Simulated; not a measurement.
# Lu3RuC4, r2SCAN: a self-consistent calculation at fixed positions

Program: an electronic-structure code (development build), plane waves with its own PAW datasets. The cell is a known structure type with other elements put in, then strained and with its atoms displaced. It was generated, and needn't be a real material.

## Input

Lengths are in Å, energies in eV and positions fractional. Keys for the starting density, mixing and convergence are left out.

```yaml
crystal:
  lattice:
    - [-0.03869, 4.704687, -0.045952]
    - [3.515497, -0.028536, 0.017551]
    - [1.705578, 2.401463, -6.51304]
  atoms:
    - { symbol: Lu, position: [0.522049, 0.039463, 0.996249] }
    - { symbol: Lu, position: [0.247757, 0.228203, 0.591586] }
    - { symbol: Lu, position: [0.804433, 0.807434, 0.402548] }
    - { symbol: Ru, position: [0.016584, 0.504432, 0.982709] }
    - { symbol: C, position: [0.544534, 0.349145, 0.255721] }
    - { symbol: C, position: [0.136502, 0.374297, 0.283786] }
    - { symbol: C, position: [0.440337, 0.565969, 0.762394] }
    - { symbol: C, position: [0.803808, 0.560603, 0.745659] }
kpoints:
  mp_grid: { grid: [4, 5, 3], shift: [0.0, 0.5, 0.0] }
magnetization:
  spin_polarized: false
scf:
  occupations: { method: fermi_dirac }
  lower_state_search: "off"
hamiltonian:
  pseudopotentials: { kind: paw }
  xc: r2scan
basis:
  ecutwfc: 500
```

## Result

- Free energy: -51129.2383 eV per cell, -6391.1548 eV per atom (its zero depends on the PAW datasets)
- Energy extrapolated to zero smearing: -51129.1899 eV per cell
- Valence electrons: 107
- k-points at the start of the run: 31
- Spin: not polarised

Electrons near each atom are the smooth valence density's integral over a sphere (radii in Å: Lu 1.40, Ru 1.40, C 1.06). The spheres may overlap, only waves up to 11 Å⁻¹ are summed, and the values aren't ionic charges.

| Atom | Electrons |
|---|---|
| Lu 1 | 23.16 |
| Lu 2 | 23.23 |
| Lu 3 | 23.22 |
| Ru 4 | 15.31 |
| C 5 | 3.72 |
| C 6 | 3.72 |
| C 7 | 3.97 |
| C 8 | 3.85 |

Long-wave Fourier components of the smooth valence density, as its integral over the cell times exp(-iG·r), in electrons:

| h k l | d, Å | Re | Im |
|---|---|---|---|
| 0 0 1 | 6.498 | -1.47 | 1.41 |
| 1 0 1 | 4.450 | 4.74 | -0.55 |
| 1 0 0 | 4.396 | -3.50 | 0.67 |
| 0 1 0 | 3.401 | 7.80 | -7.32 |
| 0 1 1 | 3.385 | 14.1 | -7.17 |
| 0 0 2 | 3.249 | 31.6 | 5.16 |
| 1 0 2 | 3.218 | -34.3 | 6.34 |
| 1 0 -1 | 3.156 | -29.9 | 6.07 |
| 1 -1 0 | 2.838 | 10.1 | -3.37 |
| 1 1 1 | 2.794 | 11.0 | -1.10 |
| 0 1 -1 | 2.743 | -11.9 | 1.70 |
| 0 1 2 | 2.716 | -11.6 | -2.36 |
| 1 -1 1 | 2.619 | -48.3 | -1.00 |
| 1 -1 -1 | 2.582 | -51.3 | 1.18 |

This state isn't known to be the ground state.
